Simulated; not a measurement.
# Sn2S2Ni3, a composed functional: a self-consistent calculation at fixed positions

Program: an electronic-structure code (development build), plane waves with its own PAW datasets. The cell matches entry 1539799 of the Crystallography Open Database, at 1.006 times its volume per atom.

## Input

Lengths are in Å, energies in eV and positions fractional. Keys for the starting density, mixing and convergence are left out.

```yaml
crystal:
  lattice:
    - [2.737891, 1.580721, 4.408155]
    - [-2.737891, 1.580721, 4.408155]
    - [0.0, -3.161442, 4.408155]
  atoms:
    - { symbol: Sn, position: [0.5, 0.5, 0.5] }
    - { symbol: S, position: [0.2178, 0.2178, 0.2178] }
    - { symbol: S, position: [0.7822, 0.7822, 0.7822] }
    - { symbol: Ni, position: [0.5, 0.5, 0.0] }
    - { symbol: Ni, position: [0.0, 0.5, 0.5] }
    - { symbol: Ni, position: [0.5, 0.0, 0.5] }
    - { symbol: Sn, position: [0.0, 0.0, 0.0] }
kpoints:
  mp_grid: { grid: [2, 2, 2], shift: [0, 0, 0] }
magnetization:
  spin_polarized: false
scf:
  occupations: { method: fermi_dirac, width: 0.0597 }
hamiltonian:
  pseudopotentials: { kind: paw }
  xc: { preset: r2scan0, exx: 0.213 }
basis:
  ecutwfc: 500
```

## Result

The hybrid ran on the mesh above. Its free energy and density were then corrected to a 4×4×4 mesh, by adding the change that an r2SCAN run showed between the two meshes.

- Free energy: -31419.2496 eV per cell, -4488.4642 eV per atom (its zero depends on the PAW datasets)
- Valence electrons: 94
- k-points at the start of the run: 4
- Spin: not polarised

Electrons near each atom are the smooth valence density's integral over a sphere (radii in Å: Sn 1.40, S 1.32, Ni 1.38). The spheres may overlap, only waves up to 11 Å⁻¹ are summed, and the values aren't ionic charges.

| Atom | Electrons |
|---|---|
| Sn 1 | 12.17 |
| S 2 | 5.53 |
| S 3 | 5.53 |
| Ni 4 | 18.06 |
| Ni 5 | 18.06 |
| Ni 6 | 18.06 |
| Sn 7 | 12.19 |

Long-wave Fourier components of the smooth valence density, as its integral over the cell times exp(-iG·r), in electrons:

| h k l | d, Å | Re | Im |
|---|---|---|---|
| 1 0 0 | 4.464 | -14.1 | 0.00 |
| 0 1 0 | 4.464 | -14.1 | 0.00 |
| 0 0 1 | 4.464 | -14.1 | 0.00 |
| 1 1 1 | 4.408 | 42.5 | 0.00 |
| 0 1 1 | 3.854 | -2.28 | 0.00 |
| 1 0 1 | 3.854 | -2.28 | 0.00 |
| 1 1 0 | 3.854 | -2.28 | 0.00 |
| 1 -1 0 | 2.738 | 6.17 | 0.00 |
| 0 1 -1 | 2.738 | 6.17 | 0.00 |
| 1 0 -1 | 2.738 | 6.17 | 0.00 |
| 2 1 1 | 2.712 | 4.73 | 0.00 |
| 1 1 2 | 2.712 | 4.73 | 0.00 |
| 1 2 1 | 2.712 | 4.73 | 0.00 |
| 1 1 -1 | 2.334 | 36.0 | 0.00 |

This state isn't known to be the ground state.
